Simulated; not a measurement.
# Cr4Sn8, revPBE +U: a self-consistent calculation at fixed positions

Program: an electronic-structure code (development build), plane waves with its own PAW datasets. The cell is a slab in vacuum. It was generated, and needn't be a real material.

## Input

Lengths are in Å, energies in eV and positions fractional. Keys for the starting density, mixing and convergence are left out.

```yaml
crystal:
  lattice:
    - [5.198208, 0.0, 0.0]
    - [-2.488285, 8.897983, 0.0]
    - [0.0, 0.0, 20.91626857]
  atoms:
    - { symbol: Cr, position: [0.364247, 0.260093, 0.47625526], spin: 3.0 }
    - { symbol: Cr, position: [0.075564, 0.738079, 0.47312502], spin: 3.0 }
    - { symbol: Cr, position: [0.627233, 0.271808, 0.57970842], spin: 3.0 }
    - { symbol: Cr, position: [0.87399, 0.757371, 0.58347287], spin: 3.0 }
    - { symbol: Sn, position: [0.626914, 0.830925, 0.47146313] }
    - { symbol: Sn, position: [0.812464, 0.164598, 0.47583219] }
    - { symbol: Sn, position: [0.318908, 0.671365, 0.59361776] }
    - { symbol: Sn, position: [0.174013, 0.335337, 0.58812984] }
    - { symbol: Sn, position: [0.22599, 0.014848, 0.54961522] }
    - { symbol: Sn, position: [0.222097, 0.992404, 0.40638224] }
    - { symbol: Sn, position: [0.724016, 0.50641, 0.51801129] }
    - { symbol: Sn, position: [0.233191, 0.499336, 0.43934815] }
kpoints:
  mp_grid: { grid: [4, 2, 1], shift: [0.5, 0.0, 0.0] }
magnetization:
  spin_polarized: true
scf:
  occupations: { method: fermi_dirac }
hamiltonian:
  pseudopotentials: { kind: paw }
  xc: revpbe
  hubbard:
    projectors: all-electron-ortho-atomic
    sites: [{ species: Cr, l: d, u_eff: 4.34 }]
efield:
  axis: 3
  dipole_correction: true
basis:
  ecutwfc: 420
```

## Result

- Free energy: -61751.2550 eV per cell, -5145.9379 eV per atom (its zero depends on the PAW datasets)
- Energy extrapolated to zero smearing: -61751.1734 eV per cell
- Valence electrons: 168
- k-points at the start of the run: 4
- Spin: collinear
- Total spin moment of the cell: about 0.4 μB

Electrons near each atom are the smooth valence density's integral over a sphere (radii in Å: Cr 1.40, Sn 1.40). The spheres may overlap, only waves up to 11 Å⁻¹ are summed, and the values aren't ionic charges. The spin moments are the program's own, from other spheres that don't overlap.

| Atom | Electrons | Spin moment, μB |
|---|---|---|
| Cr 1 | 13.51 | -3.70 |
| Cr 2 | 13.45 | -3.73 |
| Cr 3 | 13.42 | 3.70 |
| Cr 4 | 13.28 | 3.84 |
| Sn 5 | 12.32 | 0.04 |
| Sn 6 | 12.34 | 0.03 |
| Sn 7 | 12.27 | -0.05 |
| Sn 8 | 12.37 | -0.05 |
| Sn 9 | 12.36 | -0.03 |
| Sn 10 | 12.22 | 0.04 |
| Sn 11 | 12.53 | -0.01 |
| Sn 12 | 12.29 | 0.04 |

Long-wave Fourier components of the smooth valence density, as its integral over the cell times exp(-iG·r), in electrons:

| h k l | d, Å | Re | Im |
|---|---|---|---|
| 0 0 1 | 20.916 | -153 | 12.6 |
| 0 0 2 | 10.458 | 114 | -19.4 |
| 0 1 0 | 8.898 | -2.92 | 0.41 |
| 0 1 1 | 8.188 | 3.09 | -8.92 |
| 0 1 -1 | 8.188 | 2.26 | 9.20 |
| 0 0 3 | 6.972 | -63.8 | 17.3 |
| 0 1 2 | 6.777 | -3.18 | 12.4 |
| 0 1 -2 | 6.777 | -0.78 | -15.4 |
| 0 1 3 | 5.488 | 3.38 | -9.68 |
| 0 1 -3 | 5.488 | -1.48 | 15.3 |
| 0 0 4 | 5.229 | 17.8 | -6.71 |
| 1 0 0 | 5.006 | 2.75 | -21.3 |
| 1 -1 0 | 4.973 | 5.70 | -18.4 |
| 1 0 1 | 4.869 | -6.95 | 16.3 |

This state isn't known to be the ground state.
